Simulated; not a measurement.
# Ge4N4O2, a composed functional: a self-consistent calculation at fixed positions

Program: an electronic-structure code (development build), plane waves with its own PAW datasets. The cell is a known structure type with other elements put in, at an estimated volume, with no exact symmetry. It was generated, and needn't be a real material.

## Input

Lengths are in Å, energies in eV and positions fractional. Keys for the starting density, mixing and convergence are left out.

```yaml
crystal:
  lattice:
    - [4.65552695, 2.89095177, -0.00357407]
    - [4.64653224, -2.87637072, -0.02312726]
    - [0.01462273, -0.01735835, -5.13182279]
  atoms:
    - { symbol: Ge, position: [0.319303, 0.02171, 0.64241] }
    - { symbol: Ge, position: [0.672432, 0.966184, 0.150337] }
    - { symbol: Ge, position: [0.979066, 0.668202, 0.64813] }
    - { symbol: Ge, position: [0.034062, 0.313987, 0.149773] }
    - { symbol: "N", position: [0.346389, 0.047552, 0.299239] }
    - { symbol: "N", position: [0.654842, 0.9331, 0.803474] }
    - { symbol: "N", position: [0.940198, 0.660445, 0.314445] }
    - { symbol: "N", position: [0.062133, 0.341537, 0.809723] }
    - { symbol: O, position: [0.26932, 0.734982, 0.783206] }
    - { symbol: O, position: [0.741691, 0.259518, 0.281611] }
kpoints:
  mp_grid: { grid: [4, 4, 4], shift: [0.0, 0.0, 0.0] }
magnetization:
  spin_polarized: false
scf:
  occupations: { method: fermi_dirac }
  lower_state_search: "off"
hamiltonian:
  pseudopotentials: { kind: paw }
  xc: { exchange: { slater: 0.49, pbe: 0.51 }, correlation: lda }
basis:
  ecutwfc: 420
```

## Result

- Free energy: -19756.9049 eV per cell, -1975.6905 eV per atom (its zero depends on the PAW datasets)
- Energy extrapolated to zero smearing: -19756.9049 eV per cell
- Valence electrons: 88
- k-points at the start of the run: 36
- Spin: not polarised

Electrons near each atom are the smooth valence density's integral over a sphere (radii in Å: Ge 1.40, N 1.02, O 0.95). The spheres may overlap, only waves up to 11 Å⁻¹ are summed, and the values aren't ionic charges.

| Atom | Electrons |
|---|---|
| Ge 1 | 14.25 |
| Ge 2 | 14.24 |
| Ge 3 | 14.34 |
| Ge 4 | 14.22 |
| N 5 | 5.21 |
| N 6 | 5.11 |
| N 7 | 5.16 |
| N 8 | 5.17 |
| O 9 | 5.65 |
| O 10 | 5.64 |

Long-wave Fourier components of the smooth valence density, as the integral over the cell of the density times exp(-iG·r), in electrons:

| h k l | d, Å | Re | Im |
|---|---|---|---|
| 0 0 1 | 5.132 | -0.51 | -0.40 |
| 1 0 0 | 4.909 | 14.7 | -1.18 |
| 0 1 0 | 4.895 | 15.2 | 0.82 |
| 1 1 0 | 4.651 | -30.3 | -1.56 |
| 0 1 1 | 3.558 | -17.8 | -9.83 |
| 1 0 -1 | 3.552 | -18.4 | 7.69 |
| 1 0 1 | 3.542 | 17.3 | 8.28 |
| 0 1 -1 | 3.526 | 18.2 | -6.97 |
| 1 1 1 | 3.456 | -0.45 | 0.37 |
| 1 1 -1 | 3.436 | -0.05 | -0.69 |
| 1 -1 0 | 2.884 | -22.0 | 1.10 |
| 2 1 0 | 2.735 | -28.4 | -0.20 |
| 1 2 0 | 2.727 | -28.5 | -2.63 |
| 0 0 2 | 2.566 | -26.5 | -22.3 |

This state isn't known to be the ground state.
